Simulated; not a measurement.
# Al6B4Ho4, PBE: a self-consistent calculation at fixed positions

Program: an electronic-structure code (development build), plane waves with its own PAW datasets. The cell is a slab in vacuum. It was generated, and needn't be a real material.

## Input

Lengths are in Å, energies in eV and positions fractional. Keys for the starting density, mixing and convergence are left out.

```yaml
crystal:
  lattice:
    - [5.333251, 0.0, 0.0]
    - [1.294907, 6.221521, 0.0]
    - [0.0, 0.0, 18.326452]
  atoms:
    - { symbol: Al, position: [0.454834, 0.871509, 0.119877] }
    - { symbol: Al, position: [0.151097, 0.908195, 0.318255] }
    - { symbol: Al, position: [0.375539, 0.110635, 0.009933] }
    - { symbol: Al, position: [0.116672, 0.206702, 0.203245] }
    - { symbol: B, position: [0.036356, 0.388213, 0.081705] }
    - { symbol: B, position: [0.781286, 0.42071, 0.277059] }
    - { symbol: B, position: [0.744167, 0.6509, 0.048984] }
    - { symbol: B, position: [0.467871, 0.711804, 0.259735] }
    - { symbol: Al, position: [0.916274, 0.982929, 0.072523] }
    - { symbol: Al, position: [0.638169, 0.037393, 0.260762] }
    - { symbol: Ho, position: [0.954967, 0.698254, 0.187839] }
    - { symbol: Ho, position: [0.714048, 0.738953, 0.383017] }
    - { symbol: Ho, position: [0.553323, 0.347048, 0.135879] }
    - { symbol: Ho, position: [0.266954, 0.350295, 0.341351] }
kpoints:
  mp_grid: { grid: [4, 3, 1], shift: [0.0, 0.5, 0.0] }
magnetization:
  spin_polarized: false
scf:
  occupations: { method: fermi_dirac }
  lower_state_search: "off"
hamiltonian:
  pseudopotentials: { kind: paw }
  xc: pbe
basis:
  ecutwfc: 420
```

## Result

- Free energy: -49109.9743 eV per cell, -3507.8553 eV per atom (its zero depends on the PAW datasets)
- Energy extrapolated to zero smearing: -49108.5856 eV per cell
- Valence electrons: 114
- k-points at the start of the run: 7
- Spin: not polarised

Electrons near each atom are the smooth valence density's integral over a sphere (radii in Å: Al 1.40, B 1.15, Ho 1.40). The spheres may overlap, only waves up to 11 Å⁻¹ are summed, and the values aren't ionic charges.

| Atom | Electrons |
|---|---|
| Al 1 | 2.16 |
| Al 2 | 2.15 |
| Al 3 | 1.81 |
| Al 4 | 2.11 |
| B 5 | 2.35 |
| B 6 | 2.41 |
| B 7 | 2.34 |
| B 8 | 2.50 |
| Al 9 | 1.96 |
| Al 10 | 2.13 |
| Ho 11 | 19.09 |
| Ho 12 | 18.98 |
| Ho 13 | 19.01 |
| Ho 14 | 18.96 |

Long-wave Fourier components of the smooth valence density, as its integral over the cell times exp(-iG·r), in electrons:

| h k l | d, Å | Re | Im |
|---|---|---|---|
| 0 0 1 | 18.326 | 6.72 | -85.8 |
| 0 0 2 | 9.163 | -26.9 | -2.46 |
| 0 1 0 | 6.221 | -25.5 | 6.66 |
| 0 0 3 | 6.109 | 2.17 | -20.2 |
| 0 1 1 | 5.891 | 3.75 | 12.2 |
| 0 1 -1 | 5.891 | -6.84 | -30.4 |
| 1 0 0 | 5.221 | -5.28 | 11.9 |
| 0 1 2 | 5.147 | 1.73 | 0.75 |
| 0 1 -2 | 5.147 | 17.0 | -5.60 |
| 1 0 1 | 5.021 | 7.10 | 4.74 |
| 1 0 -1 | 5.021 | -6.57 | 2.02 |
| 0 0 4 | 4.582 | -39.2 | 3.51 |
| 1 0 2 | 4.537 | 1.10 | 1.83 |
| 1 0 -2 | 4.537 | -15.1 | 6.42 |

This state isn't known to be the ground state.
